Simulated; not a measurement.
# CSb, PBE: a self-consistent calculation at fixed positions

Program: an electronic-structure code (development build), plane waves with its own PAW datasets. The cell is a known structure type with other elements put in, then strained and with its atoms displaced. It was generated, and needn't be a real material.

## Input

Lengths are in Å, energies in eV and positions fractional. Keys for the starting density, mixing and convergence are left out.

```yaml
crystal:
  lattice:
    - [3.508424, -0.004638, 0.01559]
    - [-0.004638, 3.532936, 7.2e-05]
    - [0.01559, 7.2e-05, 3.524364]
  atoms:
    - { symbol: C, position: [0.530878, 0.500442, 0.500429] }
    - { symbol: Sb, position: [0.012095, 0.022548, 0.992861] }
kpoints:
  mp_grid: { grid: [5, 5, 5], shift: [0.0, 0.5, 0.5] }
magnetization:
  spin_polarized: false
scf:
  occupations: { method: fermi_dirac }
  lower_state_search: "off"
hamiltonian:
  pseudopotentials: { kind: paw }
  xc: pbe
basis:
  ecutwfc: 420
```

## Result

- Free energy: -6730.0454 eV per cell, -3365.0227 eV per atom (its zero depends on the PAW datasets)
- Energy extrapolated to zero smearing: -6730.0086 eV per cell
- Valence electrons: 19
- k-points at the start of the run: 63
- Spin: not polarised

Electrons near each atom are the smooth valence density's integral over a sphere (radii in Å: C 1.06, Sb 1.40). The spheres may overlap, only waves up to 11 Å⁻¹ are summed, and the values aren't ionic charges.

| Atom | Electrons |
|---|---|
| C 1 | 3.04 |
| Sb 2 | 12.71 |

Long-wave Fourier components of the smooth valence density, as its integral over the cell times exp(-iG·r), in electrons:

| h k l | d, Å | Re | Im |
|---|---|---|---|
| 0 1 0 | 3.533 | 7.16 | -1.39 |
| 0 0 1 | 3.524 | 7.24 | 0.45 |
| 1 0 0 | 3.508 | 7.26 | -0.24 |
| 1 0 1 | 2.498 | 9.07 | -0.56 |
| 0 1 1 | 2.495 | 9.06 | -0.73 |
| 0 1 -1 | 2.495 | 8.96 | -1.38 |
| 1 -1 0 | 2.493 | 9.04 | 0.17 |
| 1 1 0 | 2.486 | 8.86 | -1.92 |
| 1 0 -1 | 2.475 | 8.93 | -1.20 |
| 1 -1 1 | 2.041 | 4.96 | 0.85 |
| 1 1 1 | 2.038 | 4.90 | -0.83 |
| 1 -1 -1 | 2.029 | 4.97 | 0.30 |
| 1 1 -1 | 2.026 | 4.76 | -1.35 |
| 0 2 0 | 1.766 | 5.54 | -1.42 |

This state isn't known to be the ground state.
